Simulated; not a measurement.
# S2Br4Cs2Pd, LC-ωPBE: a self-consistent calculation at fixed positions

Program: an electronic-structure code (development build), plane waves with its own PAW datasets. The cell is a known structure type with other elements put in, then strained and with its atoms displaced. It was generated, and needn't be a real material.

## Input

Lengths are in Å, energies in eV and positions fractional. Keys for the starting density, mixing and convergence are left out.

```yaml
crystal:
  lattice:
    - [-4.005764, 3.96143, 4.357558]
    - [4.010458, -3.958147, 4.358836]
    - [3.994221, 3.946604, -4.354583]
  atoms:
    - { symbol: S, position: [0.331066, 0.325935, 0.989549] }
    - { symbol: S, position: [0.648568, 0.647974, 0.015602] }
    - { symbol: Br, position: [0.209748, 0.201131, 0.397927] }
    - { symbol: Br, position: [0.206219, 0.794123, 0.989551] }
    - { symbol: Br, position: [0.788469, 0.793508, 0.596121] }
    - { symbol: Br, position: [0.804475, 0.210726, 0.998253] }
    - { symbol: Cs, position: [0.757825, 0.259833, 0.520951] }
    - { symbol: Cs, position: [0.261444, 0.761423, 0.503744] }
    - { symbol: Pd, position: [0.009766, 0.006264, 0.012405] }
kpoints:
  mp_grid: { grid: [2, 2, 2], shift: [0, 0, 0] }
magnetization:
  spin_polarized: false
scf:
  occupations: { method: fermi_dirac, width: 0.0467 }
hamiltonian:
  pseudopotentials: { kind: paw }
  xc: lc_wpbe
total_charge: -2
basis:
  ecutwfc: 420
```

## Result

The hybrid ran on the mesh above. Its free energy and density were then corrected to a 3×3×3 mesh, by adding the change that a PBE run showed between the two meshes.

- Free energy: -31245.5828 eV per cell, -3471.7314 eV per atom (its zero depends on the PAW datasets)
- Valence electrons: 78
- k-points at the start of the run: 8
- Spin: not polarised

Electrons near each atom are the smooth valence density's integral over a sphere (radii in Å: S 1.32, Br 1.40, Cs 1.40, Pd 1.40). The spheres may overlap, only waves up to 11 Å⁻¹ are summed, and the values aren't ionic charges.

| Atom | Electrons |
|---|---|
| S 1 | 5.12 |
| S 2 | 5.12 |
| Br 3 | 6.47 |
| Br 4 | 6.32 |
| Br 5 | 6.30 |
| Br 6 | 6.32 |
| Cs 7 | 6.73 |
| Cs 8 | 6.73 |
| Pd 9 | 17.92 |

Long-wave Fourier components of the smooth valence density, as its integral over the cell times exp(-iG·r), in electrons:

| h k l | d, Å | Re | Im |
|---|---|---|---|
| 0 1 0 | 5.899 | 16.7 | -1.03 |
| 1 0 -1 | 5.893 | 17.8 | -0.50 |
| 1 0 0 | 5.859 | 16.3 | -1.38 |
| 0 1 -1 | 5.855 | 15.9 | -0.17 |
| 1 -1 0 | 5.634 | 14.8 | -0.56 |
| 0 0 1 | 5.617 | 15.1 | -0.15 |
| 1 1 -1 | 4.358 | 19.6 | -1.08 |
| 1 -1 -1 | 4.002 | 16.5 | 2.15 |
| 1 -1 1 | 3.954 | 16.1 | -2.46 |
| 0 2 -1 | 3.447 | 18.9 | -0.35 |
| 2 0 -1 | 3.447 | 19.2 | -0.65 |
| 1 1 0 | 3.446 | 18.3 | -3.16 |
| 1 1 -2 | 3.441 | 20.1 | -0.21 |
| 1 -2 0 | 3.308 | 6.47 | 0.48 |

This state isn't known to be the ground state.
